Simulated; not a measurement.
# Sm3Pd3Bi3, a composed functional: a self-consistent calculation at fixed positions

Program: an electronic-structure code (development build), plane waves with its own PAW datasets. The cell is a known structure type with other elements put in, at an estimated volume. It was generated, and needn't be a real material.

## Input

Lengths are in Å, energies in eV and positions fractional. Keys for the starting density, mixing and convergence are left out.

```yaml
crystal:
  lattice:
    - [7.934143, 0.0, 0.0]
    - [-3.967071, 6.871169, 0.0]
    - [0.0, 0.0, 3.914598]
  atoms:
    - { symbol: Sm, position: [0.585, 0.0, 0.5] }
    - { symbol: Sm, position: [0.415, 0.415, 0.5] }
    - { symbol: Sm, position: [0.0, 0.585, 0.5] }
    - { symbol: Pd, position: [0.0, 0.0, 0.5] }
    - { symbol: Bi, position: [0.245, 0.0, 0.0] }
    - { symbol: Bi, position: [0.755, 0.755, 0.0] }
    - { symbol: Bi, position: [0.0, 0.245, 0.0] }
    - { symbol: Pd, position: [0.3333, 0.6667, 0.0] }
    - { symbol: Pd, position: [0.6667, 0.3333, 0.0] }
kpoints:
  mp_grid: { grid: [3, 3, 5], shift: [0.0, 0.0, 0.0] }
magnetization:
  spin_polarized: false
scf:
  occupations: { method: fermi_dirac, width: 0.0186 }
  lower_state_search: standard
hamiltonian:
  pseudopotentials: { kind: paw }
  xc: { exchange: r2scan, correlation: pbe }
basis:
  ecutwfc: 500
```

## Result

- Free energy: -82946.9468 eV per cell, -9216.3274 eV per atom (its zero depends on the PAW datasets)
- Energy extrapolated to zero smearing: -82946.9375 eV per cell
- Valence electrons: 147
- k-points at the start of the run: 23 (the crystal's symmetry wasn't imposed)
- Spin: not polarised

Electrons near each atom are the smooth valence density's integral over a sphere (radii in Å: Sm 1.40, Pd 1.40, Bi 1.40). The spheres may overlap, only waves up to 11 Å⁻¹ are summed, and the values aren't ionic charges.

| Atom | Electrons |
|---|---|
| Sm 1 | 13.72 |
| Sm 2 | 13.72 |
| Sm 3 | 13.72 |
| Pd 4 | 17.54 |
| Bi 5 | 13.00 |
| Bi 6 | 13.00 |
| Bi 7 | 13.00 |
| Pd 8 | 17.32 |
| Pd 9 | 17.32 |

Long-wave Fourier components of the smooth valence density, as its integral over the cell times exp(-iG·r), in electrons:

| h k l | d, Å | Re | Im |
|---|---|---|---|
| 1 0 0 | 6.871 | 3.84 | 0.00 |
| 1 -1 0 | 6.871 | 3.82 | 0.00 |
| 0 1 0 | 6.871 | 3.84 | 0.00 |
| 2 -1 0 | 3.967 | 18.9 | -0.91 |
| 1 1 0 | 3.967 | 18.9 | 0.91 |
| 1 -2 0 | 3.967 | 18.9 | 0.91 |
| 0 0 1 | 3.915 | 11.8 | 0.00 |
| 2 0 0 | 3.436 | 10.1 | 0.00 |
| 2 -2 0 | 3.436 | 10.1 | 0.00 |
| 0 2 0 | 3.436 | 10.1 | 0.00 |
| 1 0 1 | 3.401 | -9.14 | 0.00 |
| 1 0 -1 | 3.401 | -9.14 | 0.00 |
| 1 -1 1 | 3.401 | -9.15 | 0.00 |
| 1 -1 -1 | 3.401 | -9.15 | 0.00 |

This state isn't known to be the ground state.
